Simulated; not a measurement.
# Mn3Rh3As3, r2SCANh: a self-consistent calculation at fixed positions

Program: an electronic-structure code (development build), plane waves with its own PAW datasets. The cell matches entry 1008986 of the Crystallography Open Database, at 1.022 times its volume per atom.

## Input

Lengths are in Å, energies in eV and positions fractional. Keys for the starting density, mixing and convergence are left out.

```yaml
crystal:
  lattice:
    - [6.528425, 0.0, 0.0]
    - [-3.264213, 5.653785, 0.0]
    - [0.0, 0.0, 3.7406]
  atoms:
    - { symbol: Mn, position: [0.58, 0.0, 0.5] }
    - { symbol: Mn, position: [0.42, 0.42, 0.5] }
    - { symbol: Mn, position: [0.0, 0.58, 0.5] }
    - { symbol: Rh, position: [0.255, 0.0, 0.0] }
    - { symbol: Rh, position: [0.745, 0.745, 0.0] }
    - { symbol: Rh, position: [0.0, 0.255, 0.0] }
    - { symbol: As, position: [0.0, 0.0, 0.5] }
    - { symbol: As, position: [0.3333, 0.6667, 0.0] }
    - { symbol: As, position: [0.6667, 0.3333, 0.0] }
kpoints:
  mp_grid: { grid: [2, 2, 4], shift: [0, 0, 0] }
magnetization:
  spin_polarized: false
scf:
  occupations: { method: fermi_dirac }
hamiltonian:
  pseudopotentials: { kind: paw }
  xc: r2scanh
basis:
  ecutwfc: 500
```

## Result

The hybrid ran on the mesh above. Its free energy and density were then corrected to a 3×3×5 mesh, by adding the change that an r2SCAN run showed between the two meshes.

- Free energy: -45541.9197 eV per cell, -5060.2133 eV per atom (its zero depends on the PAW datasets)
- Valence electrons: 141
- k-points at the start of the run: 9
- Spin: not polarised

Electrons near each atom are the smooth valence density's integral over a sphere (radii in Å: Mn 1.40, Rh 1.40, As 1.40). The spheres may overlap, only waves up to 11 Å⁻¹ are summed, and the values aren't ionic charges.

| Atom | Electrons |
|---|---|
| Mn 1 | 14.19 |
| Mn 2 | 14.19 |
| Mn 3 | 14.19 |
| Rh 4 | 16.46 |
| Rh 5 | 16.46 |
| Rh 6 | 16.46 |
| As 7 | 14.47 |
| As 8 | 14.39 |
| As 9 | 14.39 |

Long-wave Fourier components of the smooth valence density, as its integral over the cell times exp(-iG·r), in electrons:

| h k l | d, Å | Re | Im |
|---|---|---|---|
| 0 1 0 | 5.654 | 3.80 | 0.00 |
| 1 0 0 | 5.654 | 3.80 | 0.00 |
| 1 -1 0 | 5.654 | 3.79 | 0.00 |
| 0 0 1 | 3.741 | 14.0 | 0.00 |
| 1 1 0 | 3.264 | 6.18 | -3.96 |
| 2 -1 0 | 3.264 | 6.18 | 3.96 |
| 1 -2 0 | 3.264 | 6.18 | -3.96 |
| 0 1 1 | 3.120 | -2.19 | 0.00 |
| 0 1 -1 | 3.120 | -2.19 | 0.00 |
| 1 0 1 | 3.120 | -2.19 | 0.00 |
| 1 0 -1 | 3.120 | -2.19 | 0.00 |
| 1 -1 1 | 3.120 | -2.20 | 0.00 |
| 1 -1 -1 | 3.120 | -2.20 | 0.00 |
| 0 2 0 | 2.827 | 10.5 | 0.00 |

This state isn't known to be the ground state.
